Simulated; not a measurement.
# Ni2Ce2As2, PBE: a self-consistent calculation at fixed positions

Program: an electronic-structure code (development build), plane waves with its own PAW datasets. The cell is a known structure type with other elements put in, then strained and with its atoms displaced. It was generated, and needn't be a real material.

## Input

Lengths are in Å, energies in eV and positions fractional. Keys for the starting density, mixing and convergence are left out.

```yaml
crystal:
  lattice:
    - [4.156005, -0.040228, -0.006443]
    - [-0.040228, 4.049158, -0.023165]
    - [-0.011176, -0.04018, 6.79807]
  atoms:
    - { symbol: Ni, position: [0.753017, 0.241693, 0.999743] }
    - { symbol: Ni, position: [0.24505, 0.75718, 0.995871] }
    - { symbol: Ce, position: [0.240473, 0.249751, 0.354026] }
    - { symbol: Ce, position: [0.753307, 0.751512, 0.634486] }
    - { symbol: As, position: [0.240683, 0.24146, 0.753961] }
    - { symbol: As, position: [0.752539, 0.761793, 0.247977] }
kpoints:
  mp_grid: { grid: [4, 5, 3], shift: [0.5, 0.5, 0.5] }
magnetization:
  spin_polarized: false
scf:
  occupations: { method: fermi_dirac }
  lower_state_search: "off"
hamiltonian:
  pseudopotentials: { kind: paw }
  xc: pbe
basis:
  ecutwfc: 420
```

## Result

- Free energy: -34546.7917 eV per cell, -5757.7986 eV per atom (its zero depends on the PAW datasets)
- Energy extrapolated to zero smearing: -34546.6128 eV per cell
- Valence electrons: 90
- k-points at the start of the run: 30
- Spin: not polarised

Electrons near each atom are the smooth valence density's integral over a sphere (radii in Å: Ni 1.38, Ce 1.40, As 1.40). The spheres may overlap, only waves up to 11 Å⁻¹ are summed, and the values aren't ionic charges.

| Atom | Electrons |
|---|---|
| Ni 1 | 17.41 |
| Ni 2 | 17.42 |
| Ce 3 | 9.50 |
| Ce 4 | 9.52 |
| As 5 | 14.31 |
| As 6 | 14.35 |

Long-wave Fourier components of the smooth valence density, as its integral over the cell times exp(-iG·r), in electrons:

| h k l | d, Å | Re | Im |
|---|---|---|---|
| 0 0 1 | 6.798 | 22.0 | 0.01 |
| 1 0 0 | 4.155 | 2.25 | 0.04 |
| 0 1 0 | 4.048 | 3.11 | 0.00 |
| 1 0 -1 | 3.551 | -13.1 | -0.76 |
| 1 0 1 | 3.540 | 14.0 | -0.17 |
| 0 1 -1 | 3.496 | -11.4 | -0.29 |
| 0 1 1 | 3.461 | 14.2 | -0.63 |
| 0 0 2 | 3.399 | 4.96 | 0.92 |
| 1 -1 0 | 2.929 | 1.65 | 0.77 |
| 1 1 0 | 2.872 | -1.15 | -0.09 |
| 1 -1 1 | 2.696 | -29.4 | -0.67 |
| 1 -1 -1 | 2.684 | -30.7 | 0.35 |
| 1 1 -1 | 2.655 | 28.2 | -0.25 |
| 1 1 1 | 2.635 | 31.2 | 0.82 |

This state isn't known to be the ground state.
